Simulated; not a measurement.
# Pd4Sb8, a composed functional: a self-consistent calculation at fixed positions

Program: an electronic-structure code (development build), plane waves with its own PAW datasets. The cell is strained, with displaced atoms. It was generated, and needn't be a real material.

## Input

Lengths are in Å, energies in eV and positions fractional. Keys for the starting density, mixing and convergence are left out.

```yaml
crystal:
  lattice:
    - [6.251562, -0.09953, -0.112372]
    - [-0.09953, 6.39888, -0.021679]
    - [-0.112372, -0.021679, 6.391103]
  atoms:
    - { symbol: Pd, position: [0.991196, 0.998213, 0.004674] }
    - { symbol: Pd, position: [0.502375, 0.013941, 0.515494] }
    - { symbol: Pd, position: [0.485764, 0.49754, 0.972063] }
    - { symbol: Pd, position: [0.996827, 0.503039, 0.508206] }
    - { symbol: Sb, position: [0.371739, 0.385584, 0.372886] }
    - { symbol: Sb, position: [0.130157, 0.589327, 0.897937] }
    - { symbol: Sb, position: [0.861068, 0.125442, 0.631881] }
    - { symbol: Sb, position: [0.619599, 0.885918, 0.095145] }
    - { symbol: Sb, position: [0.609969, 0.629073, 0.629224] }
    - { symbol: Sb, position: [0.900166, 0.379194, 0.11251] }
    - { symbol: Sb, position: [0.11325, 0.887708, 0.382242] }
    - { symbol: Sb, position: [0.35992, 0.10821, 0.885166] }
kpoints:
  mp_grid: { grid: [3, 3, 3], shift: [0.0, 0.0, 0.5] }
magnetization:
  spin_polarized: false
scf:
  occupations: { method: gaussian, width: 0.0755 }
  lower_state_search: "off"
hamiltonian:
  pseudopotentials: { kind: paw }
  xc: { exchange: rpbe, correlation: lda }
basis:
  ecutwfc: 420
```

## Result

- Free energy: -80536.0564 eV per cell, -6711.3380 eV per atom (its zero depends on the PAW datasets)
- Energy extrapolated to zero smearing: -80536.0467 eV per cell
- Valence electrons: 192
- k-points at the start of the run: 14
- Spin: not polarised

Electrons near each atom are the smooth valence density's integral over a sphere (radii in Å: Pd 1.40, Sb 1.40). The spheres may overlap, only waves up to 11 Å⁻¹ are summed, and the values aren't ionic charges.

| Atom | Electrons |
|---|---|
| Pd 1 | 17.70 |
| Pd 2 | 17.64 |
| Pd 3 | 17.74 |
| Pd 4 | 17.56 |
| Sb 5 | 13.26 |
| Sb 6 | 13.54 |
| Sb 7 | 13.34 |
| Sb 8 | 13.34 |
| Sb 9 | 13.32 |
| Sb 10 | 13.41 |
| Sb 11 | 13.25 |
| Sb 12 | 13.39 |

Long-wave Fourier components of the smooth valence density, as its integral over the cell times exp(-iG·r), in electrons:

| h k l | d, Å | Re | Im |
|---|---|---|---|
| 0 1 0 | 6.396 | -0.25 | -2.77 |
| 0 0 1 | 6.388 | 4.21 | 6.31 |
| 1 0 0 | 6.246 | 0.86 | -2.59 |
| 1 0 -1 | 4.548 | 4.28 | 3.86 |
| 1 -1 0 | 4.541 | -0.25 | 6.95 |
| 0 1 -1 | 4.537 | -0.35 | 1.38 |
| 0 1 1 | 4.503 | -0.46 | -1.00 |
| 1 1 0 | 4.400 | -2.81 | 3.00 |
| 1 0 1 | 4.388 | -1.52 | -8.57 |
| 1 -1 -1 | 3.738 | 24.7 | 6.63 |
| 1 1 -1 | 3.676 | 15.9 | -0.50 |
| 1 -1 1 | 3.666 | 18.9 | 5.48 |
| 1 1 1 | 3.573 | 21.0 | -0.65 |
| 0 2 0 | 3.198 | 58.9 | -1.11 |

This state isn't known to be the ground state.
